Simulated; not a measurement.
# W5B10, a composed functional: a self-consistent calculation at fixed positions

Program: an electronic-structure code (development build), plane waves with its own PAW datasets. The cell is a slab in vacuum. It was generated, and needn't be a real material.

## Input

Lengths are in Å, energies in eV and positions fractional. Keys for the starting density, mixing and convergence are left out.

```yaml
crystal:
  lattice:
    - [2.997731, 0.0, 0.0]
    - [-0.018957, 3.078243, 0.0]
    - [0.0, 0.0, 29.26391591]
  atoms:
    - { symbol: W, position: [0.76055, 0.006248, 0.32223438] }
    - { symbol: W, position: [0.236629, 0.998129, 0.40880546] }
    - { symbol: W, position: [0.735148, 0.982862, 0.49829773] }
    - { symbol: W, position: [0.225626, 0.967401, 0.58750221] }
    - { symbol: W, position: [0.672014, 0.003538, 0.67577809] }
    - { symbol: B, position: [0.268656, 0.501853, 0.3524232] }
    - { symbol: B, position: [0.74013, 0.47979, 0.43986022] }
    - { symbol: B, position: [0.233367, 0.473982, 0.52647193] }
    - { symbol: B, position: [0.71703, 0.478186, 0.61550542] }
    - { symbol: B, position: [0.220221, 0.490052, 0.7095399] }
    - { symbol: B, position: [0.237176, 0.504236, 0.2904601] }
    - { symbol: B, position: [0.725682, 0.471632, 0.37949867] }
    - { symbol: B, position: [0.240722, 0.482296, 0.47114185] }
    - { symbol: B, position: [0.72912, 0.510228, 0.55937287] }
    - { symbol: B, position: [0.233036, 0.46404, 0.64507461] }
kpoints:
  mp_grid: { grid: [6, 6, 1], shift: [0.0, 0.5, 0.0] }
magnetization:
  spin_polarized: false
scf:
  occupations: { method: fermi_dirac, width: 0.0173 }
  lower_state_search: "off"
hamiltonian:
  pseudopotentials: { kind: paw }
  xc: { exchange: r2scan, correlation: pbe }
efield:
  axis: 3
  dipole_correction: true
  amplitude: 0.083
basis:
  ecutwfc: 500
```

## Result

- Free energy: -53537.9207 eV per cell, -3569.1947 eV per atom (its zero depends on the PAW datasets)
- Energy extrapolated to zero smearing: -53537.9170 eV per cell
- Valence electrons: 100
- k-points at the start of the run: 18
- Spin: not polarised

Electrons near each atom are the smooth valence density's integral over a sphere (radii in Å: W 1.40, B 1.15). The spheres may overlap, only waves up to 11 Å⁻¹ are summed, and the values aren't ionic charges.

| Atom | Electrons |
|---|---|
| W 1 | 12.89 |
| W 2 | 13.18 |
| W 3 | 13.22 |
| W 4 | 13.23 |
| W 5 | 12.86 |
| B 6 | 3.88 |
| B 7 | 3.76 |
| B 8 | 3.85 |
| B 9 | 3.91 |
| B 10 | 2.78 |
| B 11 | 2.87 |
| B 12 | 3.93 |
| B 13 | 3.89 |
| B 14 | 3.85 |
| B 15 | 3.77 |

Long-wave Fourier components of the smooth valence density, as its integral over the cell times exp(-iG·r), in electrons:

| h k l | d, Å | Re | Im |
|---|---|---|---|
| 0 0 1 | 29.264 | -70.6 | -0.66 |
| 0 0 2 | 14.632 | 12.4 | 0.45 |
| 0 0 3 | 9.755 | 20.6 | 0.33 |
| 0 0 4 | 7.316 | -12.1 | -0.69 |
| 0 0 5 | 5.853 | -8.60 | 0.34 |
| 0 0 6 | 4.877 | 11.0 | 0.08 |
| 0 0 7 | 4.181 | 2.55 | -0.11 |
| 0 0 8 | 3.658 | -9.59 | 0.16 |
| 0 0 9 | 3.252 | -0.71 | -0.88 |
| 0 1 0 | 3.078 | 23.3 | 0.61 |
| 0 1 1 | 3.061 | -17.3 | -1.18 |
| 0 1 -1 | 3.061 | -16.1 | -0.73 |
| 0 1 2 | 3.012 | 4.15 | 1.74 |
| 0 1 -2 | 3.012 | 1.72 | 1.23 |

This state isn't known to be the ground state.
